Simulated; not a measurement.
# CdMo2F3, a composed functional: a self-consistent calculation at fixed positions

Program: an electronic-structure code (development build), plane waves with its own PAW datasets. The cell is a crystal's, with a point defect. It was generated, and needn't be a real material.

## Input

Lengths are in Å, energies in eV and positions fractional. Keys for the starting density, mixing and convergence are left out.

```yaml
crystal:
  lattice:
    - [0.084907, 4.757697, 0.040758]
    - [4.829259, 0.084907, 0.000985]
    - [2.456099, 2.380574, -4.925]
  atoms:
    - { symbol: Cd, position: [0.005463, 0.996344, 0.976853] }
    - { symbol: Mo, position: [0.491799, 0.500508, 0.005005] }
    - { symbol: Mo, position: [0.737687, 0.279379, 0.490355] }
    - { symbol: F, position: [0.394515, 0.407805, 0.733493] }
    - { symbol: F, position: [0.629331, 0.112865, 0.260235] }
    - { symbol: F, position: [0.127257, 0.638149, 0.253974] }
kpoints:
  mp_grid: { grid: [3, 3, 2], shift: [0, 0, 0] }
magnetization:
  spin_polarized: false
scf:
  occupations: { method: fermi_dirac }
hamiltonian:
  pseudopotentials: { kind: paw }
  xc:
    exchange: hjs_pbesol
    correlation: pbesol
    exx: { coeff: 0.296, omega: 0.154 }
total_charge: -1
basis:
  ecutwfc: 420
```

## Result

The hybrid ran on the mesh above. Its free energy and density were then corrected to a 4×4×4 mesh, by adding the change that a PBEsol run showed between the two meshes.

- Free energy: -20439.1315 eV per cell, -3406.5219 eV per atom (its zero depends on the PAW datasets)
- Valence electrons: 70
- k-points at the start of the run: 10
- Spin: not polarised

Electrons near each atom are the smooth valence density's integral over a sphere (radii in Å: Cd 1.40, Mo 1.40, F 0.96). The spheres may overlap, only waves up to 11 Å⁻¹ are summed, and the values aren't ionic charges.

| Atom | Electrons |
|---|---|
| Cd 1 | 18.83 |
| Mo 2 | 12.51 |
| Mo 3 | 12.58 |
| F 4 | 6.82 |
| F 5 | 6.80 |
| F 6 | 6.82 |

Long-wave Fourier components of the smooth valence density, as its integral over the cell times exp(-iG·r), in electrons:

| h k l | d, Å | Re | Im |
|---|---|---|---|
| 0 0 1 | 4.945 | 15.5 | -4.88 |
| 0 1 1 | 4.338 | 11.3 | 8.04 |
| 0 1 0 | 4.338 | -0.27 | -12.3 |
| 1 0 0 | 4.314 | 0.47 | 5.42 |
| 1 0 1 | 4.258 | 11.6 | -12.9 |
| 1 1 1 | 3.449 | 20.1 | 3.04 |
| 1 -1 0 | 3.329 | 9.08 | -1.71 |
| 1 1 0 | 2.845 | 29.2 | 14.9 |
| 1 1 2 | 2.813 | 25.0 | -12.0 |
| 1 -1 -1 | 2.777 | 26.8 | -16.2 |
| 1 -1 1 | 2.747 | 25.6 | 18.7 |
| 1 0 -1 | 2.731 | 3.17 | -5.55 |
| 0 1 2 | 2.723 | 7.80 | 0.93 |
| 0 1 -1 | 2.722 | 4.25 | 9.90 |

This state isn't known to be the ground state.
